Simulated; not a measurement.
# BeAs, a composed functional: a self-consistent calculation at fixed positions

Program: an electronic-structure code (development build), plane waves with its own PAW datasets. The system is an isolated atom, molecule or cluster in a periodic box.

## Input

Lengths are in Å, energies in eV and positions fractional. Keys for the starting density, mixing and convergence are left out.

```yaml
crystal:
  lattice:
    - [13.574896, 0.0, 0.0]
    - [0.0, 11.785231, 0.0]
    - [0.0, 0.0, 10.063078]
  atoms:
    - { symbol: Be, position: [0.685174, 0.497645, 0.851203] }
    - { symbol: As, position: [0.80612, 0.386387, 0.909175] }
kpoints:
  mp_grid: { grid: [1, 1, 1], shift: [0.0, 0.0, 0.0] }
magnetization:
  spin_polarized: false
scf:
  occupations: { method: fermi_dirac, width: 0.1486 }
  lower_state_search: "off"
hamiltonian:
  pseudopotentials: { kind: paw }
  xc: { exchange: r2scan, correlation: pbe }
basis:
  ecutwfc: 500
```

## Result

- Free energy: -4951.5306 eV per cell, -2475.7653 eV per atom (its zero depends on the PAW datasets)
- Energy extrapolated to zero smearing: -4951.3422 eV per cell
- Valence electrons: 17
- k-points at the start of the run: 1
- Spin: not polarised

Electrons near each atom are the smooth valence density's integral over a sphere (radii in Å: Be 1.31, As 1.40). The spheres may overlap, only waves up to 11 Å⁻¹ are summed, and the values aren't ionic charges.

| Atom | Electrons |
|---|---|
| Be 1 | 1.25 |
| As 2 | 13.70 |

Long-wave Fourier components of the smooth valence density, as its integral over the cell times exp(-iG·r), in electrons:

| h k l | d, Å | Re | Im |
|---|---|---|---|
| 1 0 0 | 13.575 | 4.55 | 15.5 |
| 0 1 0 | 11.785 | -12.7 | -9.74 |
| 0 0 1 | 10.063 | 13.2 | 9.05 |
| 1 1 0 | 8.899 | 5.66 | -14.7 |
| 1 -1 0 | 8.899 | -12.2 | -8.50 |
| 1 0 1 | 8.084 | -4.48 | 14.3 |
| 1 0 -1 | 8.084 | 12.0 | 9.75 |
| 0 1 1 | 7.653 | -4.74 | -14.6 |
| 0 1 -1 | 7.653 | -14.9 | -0.94 |
| 2 0 0 | 6.787 | -11.6 | 8.07 |
| 1 1 1 | 6.666 | 12.2 | -8.47 |
| 1 1 -1 | 6.666 | -3.44 | -14.5 |
| 1 -1 1 | 6.666 | -5.24 | -12.7 |
| 1 -1 -1 | 6.666 | -14.5 | -0.17 |

This state isn't known to be the ground state.
